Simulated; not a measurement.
# N2B2Au, a composed functional: a self-consistent calculation at fixed positions

Program: an electronic-structure code (development build), plane waves with its own PAW datasets. The cell is a crystal's, with a point defect. It was generated, and needn't be a real material.

## Input

Lengths are in Å, energies in eV and positions fractional. Keys for the starting density, mixing and convergence are left out.

```yaml
crystal:
  lattice:
    - [1.459667, 2.514275, 0.010239]
    - [-1.418157, 2.490309, 0.010751]
    - [-0.001366, 0.0323, 7.789761]
  atoms:
    - { symbol: "N", position: [0.939048, 0.01825, 0.009535] }
    - { symbol: "N", position: [0.991692, 0.947559, 0.481883] }
    - { symbol: B, position: [0.395669, 0.31247, 0.056701] }
    - { symbol: B, position: [0.684219, 0.744147, 0.955823] }
    - { symbol: Au, position: [0.288013, 0.35596, 0.696413] }
kpoints:
  mp_grid: { grid: [7, 7, 3], shift: [0.0, 0.0, 0.5] }
magnetization:
  spin_polarized: false
scf:
  occupations: { method: fermi_dirac, width: 0.103 }
  lower_state_search: "off"
hamiltonian:
  pseudopotentials: { kind: paw }
  xc:
    exchange: { pbe: { weight: 1.0, kappa: 0.865, mu: 0.1216 } }
    correlation: pbesol
basis:
  ecutwfc: 420
```

## Result

- Free energy: -14055.3858 eV per cell, -2811.0772 eV per atom (its zero depends on the PAW datasets)
- Energy extrapolated to zero smearing: -14055.3175 eV per cell
- Valence electrons: 35
- k-points at the start of the run: 74
- Spin: not polarised

Electrons near each atom are the smooth valence density's integral over a sphere (radii in Å: N 1.02, B 1.15, Au 1.40). The spheres may overlap, only waves up to 11 Å⁻¹ are summed, and the values aren't ionic charges.

| Atom | Electrons |
|---|---|
| N 1 | 5.42 |
| N 2 | 4.26 |
| B 3 | 3.77 |
| B 4 | 3.93 |
| Au 5 | 17.91 |

Long-wave Fourier components of the smooth valence density, as its integral over the cell times exp(-iG·r), in electrons:

| h k l | d, Å | Re | Im |
|---|---|---|---|
| 0 0 1 | 7.790 | -0.86 | 15.5 |
| 0 0 2 | 3.895 | -0.51 | -8.36 |
| 0 0 3 | 2.596 | 10.0 | -7.03 |
| 1 0 0 | 2.513 | 1.82 | -7.89 |
| 1 1 0 | 2.502 | -1.92 | 9.82 |
| 0 1 0 | 2.477 | -0.93 | -6.90 |
| 1 0 1 | 2.394 | 7.81 | 1.74 |
| 1 0 -1 | 2.389 | -8.38 | 6.42 |
| 1 1 1 | 2.388 | -5.12 | -8.04 |
| 1 1 -1 | 2.376 | 7.38 | 3.78 |
| 0 1 1 | 2.363 | 8.20 | -4.30 |
| 0 1 -1 | 2.357 | -4.39 | 6.91 |
| 1 0 2 | 2.115 | -0.15 | 8.55 |
| 1 1 2 | 2.113 | 11.3 | -0.18 |

This state isn't known to be the ground state.
